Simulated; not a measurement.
# Al2TlSe4, Hartree-Fock: a self-consistent calculation at fixed positions

Program: an electronic-structure code (development build), plane waves with its own PAW datasets. The cell is a known structure type with other elements put in, then strained and with its atoms displaced. It was generated, and needn't be a real material.

## Input

Lengths are in Å, energies in eV and positions fractional. Keys for the starting density, mixing and convergence are left out.

```yaml
crystal:
  lattice:
    - [0.004475, 5.647908, -0.032967]
    - [5.717485, 0.004475, -0.00623]
    - [2.866804, 2.857008, -5.354162]
  atoms:
    - { symbol: Al, position: [0.448941, 0.444233, 0.000412] }
    - { symbol: Tl, position: [0.952013, 0.99896, 0.000596] }
    - { symbol: Al, position: [0.740133, 0.269401, 0.47972] }
    - { symbol: Se, position: [0.351392, 0.403986, 0.768627] }
    - { symbol: Se, position: [0.559035, 0.153749, 0.28343] }
    - { symbol: Se, position: [0.856425, 0.896825, 0.712336] }
    - { symbol: Se, position: [0.178572, 0.625007, 0.269303] }
kpoints:
  mp_grid: { grid: [2, 2, 2], shift: [0, 0, 0] }
magnetization:
  spin_polarized: false
scf:
  occupations: { method: fermi_dirac, width: 0.0999 }
hamiltonian:
  pseudopotentials: { kind: paw }
  xc: hf
basis:
  ecutwfc: 420
```

## Result

The hybrid ran on the mesh above. Its free energy and density were then corrected to a 4×4×4 mesh, by adding the change that a PBE run showed between the two meshes.

- Free energy: -34084.4664 eV per cell, -4869.2095 eV per atom (its zero depends on the PAW datasets)
- Valence electrons: 83
- k-points at the start of the run: 8
- Spin: not polarised

Electrons near each atom are the smooth valence density's integral over a sphere (radii in Å: Al 1.40, Tl 1.40, Se 1.40). The spheres may overlap, only waves up to 11 Å⁻¹ are summed, and the values aren't ionic charges.

| Atom | Electrons |
|---|---|
| Al 1 | 2.85 |
| Tl 2 | 11.41 |
| Al 3 | 2.15 |
| Se 4 | 15.45 |
| Se 5 | 15.35 |
| Se 6 | 15.23 |
| Se 7 | 15.09 |

Long-wave Fourier components of the smooth valence density, as its integral over the cell times exp(-iG·r), in electrons:

| h k l | d, Å | Re | Im |
|---|---|---|---|
| 0 0 1 | 5.334 | 4.03 | -0.33 |
| 0 1 1 | 5.044 | 2.45 | 0.76 |
| 0 1 0 | 5.035 | 6.16 | -2.90 |
| 1 0 1 | 5.016 | 0.38 | 4.39 |
| 1 0 0 | 4.968 | 1.52 | -3.81 |
| 1 1 1 | 4.021 | 7.37 | -2.89 |
| 1 -1 0 | 4.015 | 10.3 | 6.82 |
| 1 1 2 | 3.226 | 1.63 | -39.8 |
| 1 -1 1 | 3.218 | 1.12 | 44.3 |
| 1 -1 -1 | 3.197 | 19.1 | -38.5 |
| 1 1 0 | 3.196 | 9.81 | 47.3 |
| 1 0 2 | 3.025 | 18.1 | 1.26 |
| 0 1 2 | 3.023 | 15.9 | -5.04 |
| 0 1 -1 | 3.017 | 4.59 | -2.23 |

This state isn't known to be the ground state.
